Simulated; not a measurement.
# NdSi2Ni2, PBE +U: a self-consistent calculation at fixed positions

Program: an electronic-structure code (development build), plane waves with its own PAW datasets. The cell is a known structure type with other elements put in, at an estimated volume. It was generated, and needn't be a real material.

## Input

Lengths are in Å, energies in eV and positions fractional. Keys for the starting density, mixing and convergence are left out.

```yaml
crystal:
  lattice:
    - [0.0, 4.19021566, 0.0]
    - [4.19021566, 0.0, 0.0]
    - [2.09510783, 2.09510783, -4.78890504]
  atoms:
    - { symbol: Nd, position: [0.0, 0.0, 0.0], spin: 3.0 }
    - { symbol: Si, position: [0.375, 0.375, 0.25] }
    - { symbol: Si, position: [0.625, 0.625, 0.75] }
    - { symbol: Ni, position: [0.75, 0.25, 0.5], spin: 2.0 }
    - { symbol: Ni, position: [0.25, 0.75, 0.5], spin: 2.0 }
kpoints:
  mp_grid: { grid: [5, 5, 4], shift: [0.5, 0.5, 0.5] }
magnetization:
  spin_polarized: true
scf:
  occupations: { method: fermi_dirac }
hamiltonian:
  pseudopotentials: { kind: paw }
  xc: pbe
  hubbard:
    projectors: all-electron-ortho-atomic
    sites:
      - { species: Nd, l: f, u_eff: 2.24 }
      - { species: Ni, l: d, u_eff: 4.67 }
basis:
  ecutwfc: 420
```

## Result

- Free energy: -20281.0445 eV per cell, -4056.2089 eV per atom (its zero depends on the PAW datasets)
- Energy extrapolated to zero smearing: -20280.9964 eV per cell
- Valence electrons: 58
- k-points at the start of the run: 30
- Spin: collinear
- Total spin moment of the cell: about 3.2 μB

Electrons near each atom are the smooth valence density's integral over a sphere (radii in Å: Nd 1.40, Si 1.40, Ni 1.38). The spheres may overlap, only waves up to 11 Å⁻¹ are summed, and the values aren't ionic charges. The spin moments are the program's own, from other spheres that don't overlap.

| Atom | Electrons | Spin moment, μB |
|---|---|---|
| Nd 1 | 11.45 | 3.07 |
| Si 2 | 3.55 | 0.00 |
| Si 3 | 3.55 | 0.00 |
| Ni 4 | 17.87 | 0.01 |
| Ni 5 | 17.87 | 0.01 |

Long-wave Fourier components of the smooth valence density, as its integral over the cell times exp(-iG·r), in electrons:

| h k l | d, Å | Re | Im |
|---|---|---|---|
| 0 0 1 | 4.789 | -22.1 | 0.00 |
| 0 1 0 | 3.839 | 5.83 | 0.00 |
| 1 0 0 | 3.839 | 5.83 | 0.00 |
| 0 1 1 | 3.839 | 5.83 | 0.00 |
| 1 0 1 | 3.839 | 5.83 | 0.00 |
| 1 1 1 | 2.963 | -18.9 | 0.00 |
| 1 -1 0 | 2.963 | -18.8 | 0.00 |
| 0 1 2 | 2.539 | 5.87 | 0.00 |
| 0 1 -1 | 2.539 | 5.87 | 0.00 |
| 1 0 2 | 2.539 | 5.87 | 0.00 |
| 1 0 -1 | 2.539 | 5.87 | 0.00 |
| 1 1 0 | 2.520 | 29.9 | 0.00 |
| 1 1 2 | 2.520 | 29.9 | 0.00 |
| 1 -1 1 | 2.520 | 29.9 | 0.00 |

This state isn't known to be the ground state. An open f shell has many self-consistent states, and a run often ends in a higher one.
